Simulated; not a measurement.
# S6Tl2P2, r2SCAN: a self-consistent calculation at fixed positions

Program: an electronic-structure code (development build), plane waves with its own PAW datasets. The cell is a crystal's, with a point defect. It was generated, and needn't be a real material. It carries a charge of -1 e.

## Input

Lengths are in Å, energies in eV and positions fractional. Keys for the starting density, mixing and convergence are left out.

```yaml
crystal:
  lattice:
    - [0.036341, 6.892383, -0.19444]
    - [3.836962, -3.552503, 4.562467]
    - [3.735767, 3.594328, -4.441507]
  atoms:
    - { symbol: S, position: [0.515608, 0.316013, 0.275602] }
    - { symbol: Tl, position: [0.487298, 0.694318, 0.728334] }
    - { symbol: P, position: [0.363937, 0.319997, 0.649168] }
    - { symbol: P, position: [0.671132, 0.670261, 0.33937] }
    - { symbol: Tl, position: [0.031169, 0.731344, 0.713372] }
    - { symbol: S, position: [0.021594, 0.265729, 0.240375] }
    - { symbol: S, position: [0.479445, 0.212369, 0.784289] }
    - { symbol: S, position: [0.967142, 0.217858, 0.778246] }
    - { symbol: S, position: [0.55377, 0.775615, 0.19854] }
    - { symbol: S, position: [0.001614, 0.758665, 0.19322] }
kpoints:
  mp_grid: { grid: [4, 3, 3], shift: [0.5, 0.0, 0.5] }
magnetization:
  spin_polarized: false
scf:
  occupations: { method: fermi_dirac }
  lower_state_search: "off"
hamiltonian:
  pseudopotentials: { kind: paw }
  xc: r2scan
total_charge: -1
basis:
  ecutwfc: 500
```

## Result

- Free energy: -29858.2688 eV per cell, -2985.8269 eV per atom (its zero depends on the PAW datasets)
- Energy extrapolated to zero smearing: -29858.1454 eV per cell
- Valence electrons: 73
- k-points at the start of the run: 18
- Spin: not polarised

Electrons near each atom are the smooth valence density's integral over a sphere (radii in Å: S 1.32, Tl 1.40, P 1.39). The spheres may overlap, only waves up to 11 Å⁻¹ are summed, and the values aren't ionic charges.

| Atom | Electrons |
|---|---|
| S 1 | 5.55 |
| Tl 2 | 11.78 |
| P 3 | 5.51 |
| P 4 | 6.29 |
| Tl 5 | 11.20 |
| S 6 | 4.94 |
| S 7 | 5.40 |
| S 8 | 5.28 |
| S 9 | 5.42 |
| S 10 | 5.83 |

Long-wave Fourier components of the smooth valence density, as the integral over the cell of the density times exp(-iG·r), in electrons:

| h k l | d, Å | Re | Im |
|---|---|---|---|
| 0 1 0 | 5.830 | -7.54 | 11.4 |
| 0 0 1 | 5.649 | -3.38 | 11.3 |
| 1 -1 1 | 5.578 | -2.75 | -1.59 |
| 1 0 0 | 5.276 | -3.65 | -0.69 |
| 1 0 1 | 5.124 | 10.5 | -0.33 |
| 1 -1 0 | 5.062 | 8.28 | -0.35 |
| 0 1 -1 | 4.398 | 8.64 | -0.48 |
| 0 1 1 | 3.785 | -2.90 | -2.59 |
| 2 -1 1 | 3.442 | 13.2 | -3.85 |
| 1 -2 1 | 3.430 | 0.93 | -0.46 |
| 1 -1 2 | 3.372 | -3.05 | -0.51 |
| 1 1 0 | 3.303 | 1.47 | 0.89 |
| 1 0 -1 | 3.220 | -3.90 | 1.35 |
| 1 -2 0 | 3.147 | -2.79 | 0.01 |

This state isn't known to be the ground state.
